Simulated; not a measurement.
# HoRh, PBE: a self-consistent calculation at fixed positions

Program: an electronic-structure code (development build), plane waves with its own PAW datasets. The cell is a known structure type with other elements put in, then strained and with its atoms displaced. It was generated, and needn't be a real material.

## Input

Lengths are in Å, energies in eV and positions fractional. Keys for the starting density, mixing and convergence are left out.

```yaml
crystal:
  lattice:
    - [3.309022, 0.01207, 0.014664]
    - [0.01207, 3.292651, 0.033595]
    - [0.014664, 0.033595, 3.327354]
  atoms:
    - { symbol: Ho, position: [0.472458, 0.496576, 0.510902] }
    - { symbol: Rh, position: [0.989757, 0.97982, 0.983253] }
kpoints:
  mp_grid: { grid: [5, 6, 5], shift: [0.0, 0.0, 0.5] }
magnetization:
  spin_polarized: false
scf:
  occupations: { method: fermi_dirac }
  lower_state_search: "off"
hamiltonian:
  pseudopotentials: { kind: paw }
  xc: pbe
basis:
  ecutwfc: 420
```

## Result

- Free energy: -17721.0137 eV per cell, -8860.5069 eV per atom (its zero depends on the PAW datasets)
- Energy extrapolated to zero smearing: -17720.6962 eV per cell
- Valence electrons: 38
- k-points at the start of the run: 76
- Spin: not polarised

Electrons near each atom are the smooth valence density's integral over a sphere (radii in Å: Ho 1.40, Rh 1.40). The spheres may overlap, only waves up to 11 Å⁻¹ are summed, and the values aren't ionic charges.

| Atom | Electrons |
|---|---|
| Ho 1 | 19.23 |
| Rh 2 | 16.33 |

Long-wave Fourier components of the smooth valence density, as its integral over the cell times exp(-iG·r), in electrons:

| h k l | d, Å | Re | Im |
|---|---|---|---|
| 0 0 1 | 3.327 | -2.90 | 2.23 |
| 1 0 0 | 3.309 | -2.69 | -1.76 |
| 0 1 0 | 3.292 | -2.95 | 1.16 |
| 0 1 1 | 2.364 | 19.4 | 1.42 |
| 1 0 1 | 2.356 | 19.3 | 2.58 |
| 1 1 0 | 2.342 | 19.0 | 3.72 |
| 1 0 -1 | 2.336 | 19.0 | 2.30 |
| 1 -1 0 | 2.325 | 19.1 | 1.14 |
| 0 1 -1 | 2.317 | 19.1 | 1.16 |
| 1 1 1 | 1.934 | -2.93 | 0.70 |
| 1 -1 -1 | 1.913 | -2.59 | -2.97 |
| 1 -1 1 | 1.899 | -2.68 | -0.47 |
| 1 1 -1 | 1.897 | -2.42 | -1.76 |
| 0 0 2 | 1.663 | 11.8 | 0.02 |

This state isn't known to be the ground state.
